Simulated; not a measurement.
# Zr2Zn4, PBEsol: a self-consistent calculation at fixed positions

Program: an electronic-structure code (development build), plane waves with its own PAW datasets. The cell matches entry 1540924 of the Crystallography Open Database, at 1.004 times its volume per atom.

## Input

Lengths are in Å, energies in eV and positions fractional. Keys for the starting density, mixing and convergence are left out.

```yaml
crystal:
  lattice:
    - [0.0, 3.703454, 3.703454]
    - [3.703454, 0.0, 3.703454]
    - [3.703454, 3.703454, 0.0]
  atoms:
    - { symbol: Zr, position: [0.0, 0.0, 0.0] }
    - { symbol: Zr, position: [0.25, 0.25, 0.25] }
    - { symbol: Zn, position: [0.625, 0.625, 0.625] }
    - { symbol: Zn, position: [0.125, 0.625, 0.625] }
    - { symbol: Zn, position: [0.625, 0.625, 0.125] }
    - { symbol: Zn, position: [0.625, 0.125, 0.625] }
kpoints:
  mp_grid: { grid: [4, 4, 4], shift: [0.0, 0.0, 0.0] }
magnetization:
  spin_polarized: false
scf:
  occupations: { method: fermi_dirac, width: 0.0645 }
  lower_state_search: "off"
hamiltonian:
  pseudopotentials: { kind: paw }
  xc: pbesol
basis:
  ecutwfc: 420
```

## Result

- Free energy: -21382.7205 eV per cell, -3563.7867 eV per atom (its zero depends on the PAW datasets)
- Energy extrapolated to zero smearing: -21382.6630 eV per cell
- Valence electrons: 72
- k-points at the start of the run: 8
- Spin: not polarised

Electrons near each atom are the smooth valence density's integral over a sphere (radii in Å: Zr 1.40, Zn 1.40). The spheres may overlap, only waves up to 11 Å⁻¹ are summed, and the values aren't ionic charges.

| Atom | Electrons |
|---|---|
| Zr 1 | 10.00 |
| Zr 2 | 10.00 |
| Zn 3 | 11.45 |
| Zn 4 | 11.45 |
| Zn 5 | 11.45 |
| Zn 6 | 11.45 |

Long-wave Fourier components of the smooth valence density, as its integral over the cell times exp(-iG·r), in electrons:

| h k l | d, Å | Re | Im |
|---|---|---|---|
| 0 0 1 | 4.276 | -5.80 | 5.80 |
| 0 1 0 | 4.276 | -5.80 | 5.80 |
| 1 0 0 | 4.276 | -5.80 | 5.80 |
| 1 1 1 | 4.276 | -5.80 | -5.80 |
| 0 1 -1 | 2.619 | 9.76 | 0.00 |
| 1 0 -1 | 2.619 | 9.76 | 0.00 |
| 1 1 2 | 2.619 | 9.76 | 0.00 |
| 1 2 1 | 2.619 | 9.76 | 0.00 |
| 1 -1 0 | 2.619 | 9.76 | 0.00 |
| 2 1 1 | 2.619 | 9.76 | 0.00 |
| 0 1 2 | 2.233 | 13.7 | 13.7 |
| 0 2 1 | 2.233 | 13.7 | 13.7 |
| 1 0 2 | 2.233 | 13.7 | 13.7 |
| 1 1 -1 | 2.233 | 13.7 | -13.7 |

This state isn't known to be the ground state.
